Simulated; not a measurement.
# Pd2Cu2Se10Yb2, PBE: a self-consistent calculation at fixed positions

Program: an electronic-structure code (development build), plane waves with its own PAW datasets. The cell is a known structure type with other elements put in, then strained and with its atoms displaced. It was generated, and needn't be a real material.

## Input

Lengths are in Å, energies in eV and positions fractional. Keys for the starting density, mixing and convergence are left out.

```yaml
crystal:
  lattice:
    - [6.265491, -0.12039, 0.226697]
    - [-0.142391, 6.920479, 0.122746]
    - [-1.623096, 0.183544, 8.475677]
  atoms:
    - { symbol: Pd, position: [0.513599, 0.006987, 0.501281] }
    - { symbol: Pd, position: [0.503815, 0.49602, 0.504225] }
    - { symbol: Cu, position: [0.124932, 0.251247, 0.603984] }
    - { symbol: Cu, position: [0.887661, 0.748836, 0.413206] }
    - { symbol: Se, position: [0.711304, 0.259346, 0.626556] }
    - { symbol: Se, position: [0.250604, 0.726786, 0.35598] }
    - { symbol: Se, position: [0.695874, 0.251291, 0.886646] }
    - { symbol: Se, position: [0.278418, 0.742957, 0.096415] }
    - { symbol: Se, position: [0.058571, 0.747628, 0.670073] }
    - { symbol: Se, position: [0.97257, 0.257835, 0.331135] }
    - { symbol: Se, position: [0.335109, 0.978462, 0.727982] }
    - { symbol: Se, position: [0.686183, 0.502776, 0.271805] }
    - { symbol: Se, position: [0.68519, 0.005532, 0.270482] }
    - { symbol: Se, position: [0.304148, 0.52205, 0.706717] }
    - { symbol: Yb, position: [0.241901, 0.242658, 0.038814] }
    - { symbol: Yb, position: [0.750882, 0.763086, 0.945857] }
kpoints:
  mp_grid: { grid: [3, 3, 2], shift: [0.0, 0.5, 0.5] }
magnetization:
  spin_polarized: false
scf:
  occupations: { method: fermi_dirac }
  lower_state_search: "off"
hamiltonian:
  pseudopotentials: { kind: paw }
  xc: pbe
basis:
  ecutwfc: 420
```

## Result

- Free energy: -109481.0269 eV per cell, -6842.5642 eV per atom (its zero depends on the PAW datasets)
- Energy extrapolated to zero smearing: -109480.8563 eV per cell
- Valence electrons: 282
- k-points at the start of the run: 9
- Spin: not polarised

Electrons near each atom are the smooth valence density's integral over a sphere (radii in Å: Pd 1.40, Cu 1.40, Se 1.40, Yb 1.40). The spheres may overlap, only waves up to 11 Å⁻¹ are summed, and the values aren't ionic charges.

| Atom | Electrons |
|---|---|
| Pd 1 | 17.49 |
| Pd 2 | 17.66 |
| Cu 3 | 18.63 |
| Cu 4 | 18.75 |
| Se 5 | 15.47 |
| Se 6 | 15.18 |
| Se 7 | 15.06 |
| Se 8 | 15.04 |
| Se 9 | 15.32 |
| Se 10 | 15.00 |
| Se 11 | 15.20 |
| Se 12 | 15.08 |
| Se 13 | 15.09 |
| Se 14 | 15.40 |
| Yb 15 | 21.88 |
| Yb 16 | 21.87 |

Long-wave Fourier components of the smooth valence density, as its integral over the cell times exp(-iG·r), in electrons:

| h k l | d, Å | Re | Im |
|---|---|---|---|
| 0 0 1 | 8.524 | -41.8 | 3.99 |
| 0 1 0 | 6.913 | -2.18 | 2.41 |
| 1 0 0 | 6.194 | -11.8 | -2.41 |
| 0 1 1 | 5.469 | 23.6 | 3.02 |
| 1 0 -1 | 5.416 | -22.1 | 4.11 |
| 0 1 -1 | 5.275 | -10.9 | -1.21 |
| 1 -1 0 | 4.691 | -3.14 | 0.17 |
| 1 0 1 | 4.685 | 18.5 | -6.42 |
| 1 1 0 | 4.539 | -2.98 | 8.34 |
| 1 -1 -1 | 4.376 | 5.77 | 4.22 |
| 0 0 2 | 4.262 | 13.6 | -2.14 |
| 1 1 -1 | 4.159 | -6.47 | -5.23 |
| 1 -1 1 | 3.886 | 31.8 | -1.55 |
| 1 1 1 | 3.870 | -30.0 | -5.47 |

This state isn't known to be the ground state.
